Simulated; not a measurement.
# Ni2As2Mn2In, PBE: a self-consistent calculation at fixed positions

Program: an electronic-structure code (development build), plane waves with its own PAW datasets. The cell is a crystal's, with a point defect. It was generated, and needn't be a real material.

## Input

Lengths are in Å, energies in eV and positions fractional. Keys for the starting density, mixing and convergence are left out.

```yaml
crystal:
  lattice:
    - [4.10074, 0.020986, -0.052095]
    - [0.020986, 4.127284, -0.019252]
    - [-0.083437, -0.030834, 6.543254]
  atoms:
    - { symbol: Ni, position: [0.021403, 0.971651, 0.991562] }
    - { symbol: Ni, position: [0.495569, 0.497333, 0.998781] }
    - { symbol: As, position: [0.010006, 0.488707, 0.765375] }
    - { symbol: As, position: [0.517674, 0.968103, 0.251848] }
    - { symbol: Mn, position: [0.982957, 0.469246, 0.304847] }
    - { symbol: Mn, position: [0.533407, 0.981699, 0.680471] }
    - { symbol: In, position: [0.106278, 0.979415, 0.437052] }
kpoints:
  mp_grid: { grid: [5, 4, 3], shift: [0.0, 0.0, 0.0] }
magnetization:
  spin_polarized: false
scf:
  occupations: { method: fermi_dirac }
  lower_state_search: "off"
hamiltonian:
  pseudopotentials: { kind: paw }
  xc: pbe
basis:
  ecutwfc: 420
```

## Result

- Free energy: -34778.6521 eV per cell, -4968.3789 eV per atom (its zero depends on the PAW datasets)
- Energy extrapolated to zero smearing: -34778.3945 eV per cell
- Valence electrons: 109
- k-points at the start of the run: 31
- Spin: not polarised

Electrons near each atom are the smooth valence density's integral over a sphere (radii in Å: Ni 1.38, As 1.40, Mn 1.40, In 1.40). The spheres may overlap, only waves up to 11 Å⁻¹ are summed, and the values aren't ionic charges.

| Atom | Electrons |
|---|---|
| Ni 1 | 17.51 |
| Ni 2 | 17.48 |
| As 3 | 14.03 |
| As 4 | 14.53 |
| Mn 5 | 14.64 |
| Mn 6 | 14.30 |
| In 7 | 12.51 |

Long-wave Fourier components of the smooth valence density, as its integral over the cell times exp(-iG·r), in electrons:

| h k l | d, Å | Re | Im |
|---|---|---|---|
| 0 0 1 | 6.542 | 13.9 | -3.90 |
| 0 1 0 | 4.127 | 9.07 | 4.27 |
| 1 0 0 | 4.100 | 7.55 | -3.96 |
| 1 0 -1 | 3.514 | -3.26 | 1.89 |
| 0 1 -1 | 3.505 | -10.3 | 4.97 |
| 0 1 1 | 3.476 | -10.2 | -2.12 |
| 1 0 1 | 3.435 | -5.21 | 0.21 |
| 0 0 2 | 3.271 | -2.45 | 8.39 |
| 1 1 0 | 2.923 | -6.47 | -5.66 |
| 1 -1 0 | 2.894 | -7.61 | -0.78 |
| 1 1 -1 | 2.694 | 32.4 | 6.41 |
| 1 -1 -1 | 2.658 | 28.9 | -0.25 |
| 1 1 1 | 2.645 | 20.9 | 3.49 |
| 1 -1 1 | 2.635 | 24.8 | -1.39 |

This state isn't known to be the ground state.
